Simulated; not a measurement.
# H6B2Cs2Na4, r2SCAN: a self-consistent calculation at fixed positions

Program: an electronic-structure code (development build), plane waves with its own PAW datasets. The cell is a known structure type with other elements put in, at an estimated volume. It was generated, and needn't be a real material.

## Input

Lengths are in Å, energies in eV and positions fractional. Keys for the starting density, mixing and convergence are left out.

```yaml
crystal:
  lattice:
    - [6.20523, 0.0, 0.0]
    - [0.0, 5.742956, 0.0]
    - [0.0, 0.0, 5.548971]
  atoms:
    - { symbol: H, position: [0.25, 0.9556, 0.6512] }
    - { symbol: H, position: [0.25, 0.5444, 0.6512] }
    - { symbol: H, position: [0.75, 0.0444, 0.3488] }
    - { symbol: H, position: [0.75, 0.4556, 0.3488] }
    - { symbol: B, position: [0.25, 0.75, 0.7817] }
    - { symbol: B, position: [0.75, 0.25, 0.2183] }
    - { symbol: H, position: [0.25, 0.75, 0.0279] }
    - { symbol: H, position: [0.75, 0.25, 0.9721] }
    - { symbol: Cs, position: [0.75, 0.75, 0.8694] }
    - { symbol: Cs, position: [0.25, 0.25, 0.1306] }
    - { symbol: Na, position: [0.482, 0.75, 0.3581] }
    - { symbol: Na, position: [0.018, 0.75, 0.3581] }
    - { symbol: Na, position: [0.982, 0.25, 0.6419] }
    - { symbol: Na, position: [0.518, 0.25, 0.6419] }
kpoints:
  mp_grid: { grid: [3, 3, 3], shift: [0.0, 0.5, 0.5] }
magnetization:
  spin_polarized: false
scf:
  occupations: { method: fermi_dirac }
  lower_state_search: "off"
hamiltonian:
  pseudopotentials: { kind: paw }
  xc: r2scan
basis:
  ecutwfc: 500
```

## Result

- Free energy: -17730.1700 eV per cell, -1266.4407 eV per atom (its zero depends on the PAW datasets)
- Energy extrapolated to zero smearing: -17730.1025 eV per cell
- Valence electrons: 66
- k-points at the start of the run: 8
- Spin: not polarised

Electrons near each atom are the smooth valence density's integral over a sphere (radii in Å: H 0.66, B 1.15, Cs 1.40, Na 1.40). The spheres may overlap, only waves up to 11 Å⁻¹ are summed, and the values aren't ionic charges.

| Atom | Electrons |
|---|---|
| H 1 | 0.68 |
| H 2 | 0.68 |
| H 3 | 0.68 |
| H 4 | 0.68 |
| B 5 | 2.85 |
| B 6 | 2.85 |
| H 7 | 0.70 |
| H 8 | 0.70 |
| Cs 9 | 6.77 |
| Cs 10 | 6.77 |
| Na 11 | 8.38 |
| Na 12 | 8.38 |
| Na 13 | 8.38 |
| Na 14 | 8.38 |

Long-wave Fourier components of the smooth valence density, as its integral over the cell times exp(-iG·r), in electrons:

| h k l | d, Å | Re | Im |
|---|---|---|---|
| 0 0 1 | 5.549 | -10.8 | 0.00 |
| 1 1 0 | 4.215 | 0.37 | 0.00 |
| 1 -1 0 | 4.215 | -0.37 | 0.00 |
| 1 0 1 | 4.136 | -3.16 | 0.00 |
| 1 0 -1 | 4.136 | 3.16 | 0.00 |
| 0 1 1 | 3.990 | 11.4 | 0.00 |
| 0 1 -1 | 3.990 | -11.4 | 0.00 |
| 1 1 1 | 3.356 | -5.31 | 0.00 |
| 1 1 -1 | 3.356 | -5.31 | 0.00 |
| 1 -1 1 | 3.356 | 5.31 | 0.00 |
| 1 -1 -1 | 3.356 | 5.31 | 0.00 |
| 2 0 0 | 3.103 | 13.1 | 0.00 |
| 0 2 0 | 2.872 | -33.4 | 0.00 |
| 0 0 2 | 2.775 | -7.72 | 0.00 |

This state isn't known to be the ground state.
